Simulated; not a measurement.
# Nb4Ni4Ge4, PBE: a self-consistent calculation at fixed positions

Program: an electronic-structure code (development build), plane waves with its own PAW datasets. The cell is strained, with displaced atoms. It was generated, and needn't be a real material.

## Input

Lengths are in Å, energies in eV and positions fractional. Keys for the starting density, mixing and convergence are left out.

```yaml
crystal:
  lattice:
    - [6.303383, 0.049573, 0.071873]
    - [0.029602, 3.806788, 0.018818]
    - [0.082193, 0.036038, 7.365298]
  atoms:
    - { symbol: Nb, position: [0.02051, 0.238175, 0.672408] }
    - { symbol: Nb, position: [0.476992, 0.756041, 0.174525] }
    - { symbol: Nb, position: [0.515487, 0.257594, 0.818923] }
    - { symbol: Nb, position: [0.977929, 0.759366, 0.321354] }
    - { symbol: Ni, position: [0.161571, 0.249706, 0.073728] }
    - { symbol: Ni, position: [0.345715, 0.748073, 0.565013] }
    - { symbol: Ni, position: [0.645486, 0.248801, 0.428818] }
    - { symbol: Ni, position: [0.842335, 0.752604, 0.935085] }
    - { symbol: Ge, position: [0.278483, 0.252403, 0.381192] }
    - { symbol: Ge, position: [0.217081, 0.752761, 0.883072] }
    - { symbol: Ge, position: [0.784561, 0.253431, 0.113787] }
    - { symbol: Ge, position: [0.724499, 0.746828, 0.616389] }
kpoints:
  mp_grid: { grid: [3, 5, 3], shift: [0.0, 0.0, 0.0] }
magnetization:
  spin_polarized: false
scf:
  occupations: { method: fermi_dirac }
  lower_state_search: "off"
hamiltonian:
  pseudopotentials: { kind: paw }
  xc: pbe
basis:
  ecutwfc: 420
```

## Result

- Free energy: -58753.9774 eV per cell, -4896.1648 eV per atom (its zero depends on the PAW datasets)
- Energy extrapolated to zero smearing: -58753.8450 eV per cell
- Valence electrons: 180
- k-points at the start of the run: 23
- Spin: not polarised

Electrons near each atom are the smooth valence density's integral over a sphere (radii in Å: Nb 1.40, Ni 1.38, Ge 1.40). The spheres may overlap, only waves up to 11 Å⁻¹ are summed, and the values aren't ionic charges.

| Atom | Electrons |
|---|---|
| Nb 1 | 11.27 |
| Nb 2 | 11.26 |
| Nb 3 | 11.25 |
| Nb 4 | 11.26 |
| Ni 5 | 17.95 |
| Ni 6 | 17.91 |
| Ni 7 | 17.90 |
| Ni 8 | 17.94 |
| Ge 9 | 13.54 |
| Ge 10 | 13.48 |
| Ge 11 | 13.49 |
| Ge 12 | 13.47 |

Long-wave Fourier components of the smooth valence density, as the integral over the cell of the density times exp(-iG·r), in electrons:

| h k l | d, Å | Re | Im |
|---|---|---|---|
| 0 0 1 | 7.364 | -0.16 | -1.41 |
| 1 0 0 | 6.302 | -0.66 | -1.17 |
| 1 0 1 | 4.842 | 21.2 | 0.62 |
| 1 0 -1 | 4.736 | 22.8 | 0.47 |
| 0 1 0 | 3.806 | 0.83 | 0.01 |
| 0 0 2 | 3.682 | 23.3 | -1.03 |
| 0 1 1 | 3.395 | -24.3 | 0.12 |
| 0 1 -1 | 3.368 | 24.4 | 0.72 |
| 1 1 0 | 3.281 | -0.06 | 0.93 |
| 1 -1 0 | 3.236 | 2.62 | -1.17 |
| 1 0 2 | 3.211 | 0.49 | -0.85 |
| 2 0 0 | 3.151 | -29.8 | 1.15 |
| 1 0 -2 | 3.148 | -1.50 | 2.15 |
| 1 1 1 | 3.019 | -11.3 | 0.76 |

This state isn't known to be the ground state. Spin polarisation was switched off, and a magnetic state may lie much lower.
